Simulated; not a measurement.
# NiO2H2, r2SCANh: a self-consistent calculation at fixed positions

Program: an electronic-structure code (development build), plane waves with its own PAW datasets. The cell is strained, with displaced atoms. It was generated, and needn't be a real material.

## Input

Lengths are in Å, energies in eV and positions fractional. Keys for the starting density, mixing and convergence are left out.

```yaml
crystal:
  lattice:
    - [3.151093, 0.005078, 0.00392]
    - [-1.571149, 2.720867, 0.006396]
    - [0.005774, 0.014214, 4.632953]
  atoms:
    - { symbol: Ni, position: [0.013303, 0.008765, 0.998137], spin: 2.0 }
    - { symbol: O, position: [0.33741, 0.668398, 0.213122] }
    - { symbol: O, position: [0.6625, 0.3394, 0.781413] }
    - { symbol: H, position: [0.32295, 0.662387, 0.454953] }
    - { symbol: H, position: [0.664798, 0.334122, 0.545592] }
kpoints:
  mp_grid: { grid: [4, 4, 2], shift: [0, 0, 0] }
magnetization:
  spin_polarized: true
scf:
  occupations: { method: fermi_dirac }
hamiltonian:
  pseudopotentials: { kind: paw }
  xc: r2scanh
basis:
  ecutwfc: 500
```

## Result

The hybrid ran on the mesh above. Its free energy and density were then corrected to a 7×7×4 mesh, by adding the change that an r2SCAN run showed between the two meshes.

- Free energy: -7012.9193 eV per cell, -1402.5839 eV per atom (its zero depends on the PAW datasets)
- Valence electrons: 32
- k-points at the start of the run: 20
- Spin: collinear
- Total spin moment of the cell: about 2.0 μB

Electrons near each atom are the smooth valence density's integral over a sphere (radii in Å: Ni 1.38, O 0.95, H 0.66). The spheres may overlap, only waves up to 11 Å⁻¹ are summed, and the values aren't ionic charges. The spin moments are the program's own, from other spheres that don't overlap.

| Atom | Electrons | Spin moment, μB |
|---|---|---|
| Ni 1 | 17.58 | 1.71 |
| O 2 | 5.78 | 0.08 |
| O 3 | 5.80 | 0.07 |
| H 4 | 0.74 | 0.00 |
| H 5 | 0.79 | 0.00 |

Long-wave Fourier components of the smooth valence density, as the integral over the cell of the density times exp(-iG·r), in electrons:

| h k l | d, Å | Re | Im |
|---|---|---|---|
| 0 0 1 | 4.633 | 16.5 | 0.23 |
| 1 0 0 | 2.731 | 8.00 | -1.09 |
| 1 -1 0 | 2.724 | 8.48 | -0.48 |
| 0 1 0 | 2.723 | 8.08 | -0.61 |
| 1 0 1 | 2.358 | 4.98 | -0.98 |
| 0 1 1 | 2.354 | 17.8 | -0.55 |
| 1 -1 -1 | 2.349 | 4.87 | -0.52 |
| 1 0 -1 | 2.348 | 17.6 | -1.19 |
| 1 -1 1 | 2.347 | 18.0 | 0.05 |
| 0 1 -1 | 2.341 | 4.99 | -0.49 |
| 0 0 2 | 2.316 | 5.57 | 0.04 |
| 1 0 2 | 1.771 | 10.2 | -0.55 |
| 0 1 2 | 1.770 | 13.0 | -0.26 |
| 1 -1 -2 | 1.765 | 9.78 | -0.49 |

This state isn't known to be the ground state. The atoms' spin moments are those before the correction to the finer mesh.
